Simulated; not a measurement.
# CdSbS4Li2, RPBE: a self-consistent calculation at fixed positions

Program: an electronic-structure code (development build), plane waves with its own PAW datasets. The cell is a known structure type with other elements put in, at an estimated volume, with no exact symmetry. It was generated, and needn't be a real material.

## Input

Lengths are in Å, energies in eV and positions fractional. Keys for the starting density, mixing and convergence are left out.

```yaml
crystal:
  lattice:
    - [-3.37039438, 3.27373616, 4.15655232]
    - [3.15620045, -3.25721923, 3.96264318]
    - [3.44090734, 3.32773219, -4.14266926]
  atoms:
    - { symbol: Cd, position: [0.00076, 0.991746, 0.996907] }
    - { symbol: Sb, position: [0.498104, 0.496672, 0.998787] }
    - { symbol: S, position: [0.461063, 0.463451, 0.600162] }
    - { symbol: S, position: [0.53071, 0.1372, 0.007136] }
    - { symbol: S, position: [0.856737, 0.86537, 0.399634] }
    - { symbol: S, position: [0.137331, 0.537626, 0.004491] }
    - { symbol: Li, position: [0.75295, 0.252881, 0.503445] }
    - { symbol: Li, position: [0.247235, 0.745803, 0.496107] }
kpoints:
  mp_grid: { grid: [4, 4, 4], shift: [0.5, 0.5, 0.0] }
magnetization:
  spin_polarized: true
scf:
  occupations: { method: fermi_dirac }
hamiltonian:
  pseudopotentials: { kind: paw }
  xc: rpbe
basis:
  ecutwfc: 420
```

## Result

- Free energy: -18792.8190 eV per cell, -2349.1024 eV per atom (its zero depends on the PAW datasets)
- Energy extrapolated to zero smearing: -18792.7892 eV per cell
- Valence electrons: 65
- k-points at the start of the run: 32
- Spin: collinear, with every site's spin moment under 0.01 μB

Electrons near each atom are the smooth valence density's integral over a sphere (radii in Å: Cd 1.40, Sb 1.40, S 1.32, Li 1.40). The spheres may overlap, only waves up to 11 Å⁻¹ are summed, and the values aren't ionic charges.

| Atom | Electrons |
|---|---|
| Cd 1 | 18.51 |
| Sb 2 | 13.50 |
| S 3 | 5.36 |
| S 4 | 5.46 |
| S 5 | 5.42 |
| S 6 | 5.38 |
| Li 7 | 2.76 |
| Li 8 | 2.72 |

Long-wave Fourier components of the smooth valence density, as its integral over the cell times exp(-iG·r), in electrons:

| h k l | d, Å | Re | Im |
|---|---|---|---|
| 1 0 -1 | 5.254 | 2.24 | -0.90 |
| 1 0 0 | 5.132 | 2.15 | -0.33 |
| 0 1 -1 | 5.107 | 2.35 | 0.49 |
| 0 1 0 | 4.985 | 2.22 | 0.61 |
| 0 0 1 | 4.714 | 25.4 | 0.07 |
| 1 -1 0 | 4.614 | 25.3 | -0.86 |
| 1 1 -1 | 4.055 | 14.8 | 0.43 |
| 1 -1 1 | 3.300 | 17.7 | -0.70 |
| 1 -1 -1 | 3.295 | 17.6 | -1.71 |
| 1 1 -2 | 3.129 | 25.7 | 9.36 |
| 2 0 -1 | 3.110 | 26.6 | -9.25 |
| 1 1 0 | 3.023 | 25.4 | 9.65 |
| 0 2 -1 | 2.986 | 25.4 | -7.02 |
| 1 0 -2 | 2.834 | 5.82 | -5.41 |

This state isn't known to be the ground state.
